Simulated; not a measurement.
# Tl2Ta2S4, r2SCAN: a self-consistent calculation at fixed positions

Program: an electronic-structure code (development build), plane waves with its own PAW datasets. The cell is a known structure type with other elements put in, then strained and with its atoms displaced. It was generated, and needn't be a real material.

## Input

Lengths are in Å, energies in eV and positions fractional. Keys for the starting density, mixing and convergence are left out.

```yaml
crystal:
  lattice:
    - [0.002475, -0.002394, 6.218165]
    - [3.904249, -3.901229, 3.112138]
    - [3.901917, 3.901372, -3.109032]
  atoms:
    - { symbol: Tl, position: [0.25592, 0.996272, 0.006963] }
    - { symbol: Tl, position: [0.749134, 0.000686, 0.993618] }
    - { symbol: Ta, position: [0.757299, 0.495916, 0.501431] }
    - { symbol: Ta, position: [0.253266, 0.500153, 0.49794] }
    - { symbol: S, position: [0.661808, 0.499802, 0.825184] }
    - { symbol: S, position: [0.154114, 0.181296, 0.502321] }
    - { symbol: S, position: [0.343127, 0.497824, 0.181993] }
    - { symbol: S, position: [0.858276, 0.80799, 0.508032] }
kpoints:
  mp_grid: { grid: [4, 3, 3], shift: [0.5, 0.0, 0.0] }
magnetization:
  spin_polarized: false
scf:
  occupations: { method: fermi_dirac }
  lower_state_search: "off"
hamiltonian:
  pseudopotentials: { kind: paw }
  xc: r2scan
basis:
  ecutwfc: 500
```

## Result

- Free energy: -46434.1579 eV per cell, -5804.2697 eV per atom (its zero depends on the PAW datasets)
- Energy extrapolated to zero smearing: -46434.0764 eV per cell
- Valence electrons: 76
- k-points at the start of the run: 18
- Spin: not polarised

Electrons near each atom are the smooth valence density's integral over a sphere (radii in Å: Tl 1.40, Ta 1.40, S 1.32). The spheres may overlap, only waves up to 11 Å⁻¹ are summed, and the values aren't ionic charges.

| Atom | Electrons |
|---|---|
| Tl 1 | 11.20 |
| Tl 2 | 11.20 |
| Ta 3 | 11.46 |
| Ta 4 | 11.47 |
| S 5 | 5.49 |
| S 6 | 5.55 |
| S 7 | 5.54 |
| S 8 | 5.58 |

Long-wave Fourier components of the smooth valence density, as its integral over the cell times exp(-iG·r), in electrons:

| h k l | d, Å | Re | Im |
|---|---|---|---|
| 0 0 1 | 5.518 | -5.10 | 0.14 |
| 0 1 0 | 5.518 | -5.55 | 0.00 |
| 1 1 0 | 4.866 | 0.11 | -0.01 |
| 1 1 -1 | 4.864 | 0.39 | 0.06 |
| 1 0 -1 | 4.862 | -0.16 | 0.06 |
| 1 0 0 | 4.860 | 0.34 | -0.14 |
| 0 1 1 | 3.903 | 28.0 | 0.41 |
| 0 1 -1 | 3.900 | 28.3 | 0.11 |
| 2 1 -1 | 3.109 | -16.7 | 1.01 |
| 1 2 0 | 3.045 | -8.41 | -0.16 |
| 1 1 1 | 3.044 | 7.56 | -0.28 |
| 1 2 -1 | 3.044 | 9.32 | 0.38 |
| 1 0 -2 | 3.043 | 9.30 | 0.24 |
| 1 1 -2 | 3.043 | -6.99 | -0.38 |

This state isn't known to be the ground state.
